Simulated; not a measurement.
# MnPt, a composed functional: a self-consistent calculation at fixed positions

Program: an electronic-structure code (development build), plane waves with its own PAW datasets. The cell is a known structure type with other elements put in, then strained and with its atoms displaced. It was generated, and needn't be a real material.

## Input

Lengths are in Å, energies in eV and positions fractional. Keys for the starting density, mixing and convergence are left out.

```yaml
crystal:
  lattice:
    - [-0.041386, 2.397805, 2.383248]
    - [2.257996, -0.055081, 2.396943]
    - [2.248926, 2.40243, -0.046011]
  atoms:
    - { symbol: Mn, position: [0.976063, 0.019467, 0.000615] }
    - { symbol: Pt, position: [0.515146, 0.493803, 0.504611] }
kpoints:
  mp_grid: { grid: [7, 6, 7], shift: [0.5, 0.0, 0.0] }
magnetization:
  spin_polarized: false
scf:
  occupations: { method: fermi_dirac }
  lower_state_search: "off"
hamiltonian:
  pseudopotentials: { kind: paw }
  xc:
    exchange: { pbe: { weight: 1.0, kappa: 0.865, mu: 0.161 } }
    correlation: lda
basis:
  ecutwfc: 420
```

## Result

- Free energy: -16425.1352 eV per cell, -8212.5676 eV per atom (its zero depends on the PAW datasets)
- Energy extrapolated to zero smearing: -16425.0598 eV per cell
- Valence electrons: 33
- k-points at the start of the run: 148
- Spin: not polarised

Electrons near each atom are the smooth valence density's integral over a sphere (radii in Å: Mn 1.40, Pt 1.40). The spheres may overlap, only waves up to 11 Å⁻¹ are summed, and the values aren't ionic charges.

| Atom | Electrons |
|---|---|
| Mn 1 | 15.49 |
| Pt 2 | 17.51 |

Long-wave Fourier components of the smooth valence density, as its integral over the cell times exp(-iG·r), in electrons:

| h k l | d, Å | Re | Im |
|---|---|---|---|
| 0 1 0 | 2.763 | -0.17 | -1.61 |
| 0 0 1 | 2.749 | -0.08 | 0.25 |
| 1 0 0 | 2.746 | -0.14 | 2.45 |
| 1 1 1 | 2.681 | 0.05 | 1.07 |
| 1 0 1 | 2.427 | 17.4 | 0.25 |
| 1 1 0 | 2.412 | 17.4 | -0.23 |
| 0 1 1 | 2.274 | 16.2 | -0.99 |
| 0 1 -1 | 1.732 | 11.1 | -0.43 |
| 2 1 1 | 1.690 | 10.6 | 0.26 |
| 1 -1 0 | 1.677 | 10.3 | 1.05 |
| 1 0 -1 | 1.666 | 10.4 | 0.64 |
| 1 2 1 | 1.643 | 10.2 | -0.78 |
| 1 1 2 | 1.641 | 10.1 | -0.36 |
| 1 -1 1 | 1.471 | 1.78 | 1.84 |

This state isn't known to be the ground state.
